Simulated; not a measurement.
# Co, PBE: a self-consistent calculation at fixed positions

Program: an electronic-structure code (development build), plane waves with its own PAW datasets. The system is an isolated atom, molecule or cluster in a periodic box.

## Input

Lengths are in Å, energies in eV and positions fractional. Keys for the starting density, mixing and convergence are left out.

```yaml
crystal:
  lattice:
    - [5.25842, 0.0, 0.0]
    - [0.0, 6.681783, 0.0]
    - [0.0, 0.0, 9.600653]
  atoms:
    - { symbol: Co, position: [0.40157, 0.798574, 0.012207] }
kpoints:
  mp_grid: { grid: [1, 1, 1], shift: [0.0, 0.0, 0.0] }
magnetization:
  spin_polarized: false
scf:
  occupations: { method: fermi_dirac }
  lower_state_search: "off"
hamiltonian:
  pseudopotentials: { kind: paw }
  xc: pbe
basis:
  ecutwfc: 420
```

## Result

- Free energy: -5120.0497 eV per cell, -5120.0497 eV per atom (its zero depends on the PAW datasets)
- Energy extrapolated to zero smearing: -5119.7233 eV per cell
- Valence electrons: 17
- k-points at the start of the run: 1
- Spin: not polarised

Electrons near each atom are the smooth valence density's integral over a sphere (radii in Å: Co 1.39). The spheres may overlap, only waves up to 11 Å⁻¹ are summed, and the values aren't ionic charges.

| Atom | Electrons |
|---|---|
| Co 1 | 15.71 |

Long-wave Fourier components of the smooth valence density, as its integral over the cell times exp(-iG·r), in electrons:

| h k l | d, Å | Re | Im |
|---|---|---|---|
| 0 0 1 | 9.601 | 16.3 | -1.25 |
| 0 1 0 | 6.682 | 4.73 | 15.0 |
| 0 1 1 | 5.484 | 5.68 | 14.1 |
| 0 1 -1 | 5.484 | 3.45 | 14.8 |
| 1 0 0 | 5.258 | -12.2 | -8.70 |
| 0 0 2 | 4.800 | 14.7 | -2.27 |
| 1 0 1 | 4.612 | -12.5 | -7.52 |
| 1 0 -1 | 4.612 | -11.2 | -9.34 |
| 1 1 0 | 4.132 | 4.36 | -13.5 |
| 1 -1 0 | 4.132 | -11.3 | 8.53 |
| 0 1 2 | 3.898 | 6.19 | 12.5 |
| 0 1 -2 | 3.898 | 2.11 | 13.8 |
| 1 1 1 | 3.796 | 3.23 | -13.4 |
| 1 1 -1 | 3.796 | 5.24 | -12.7 |

This state isn't known to be the ground state.
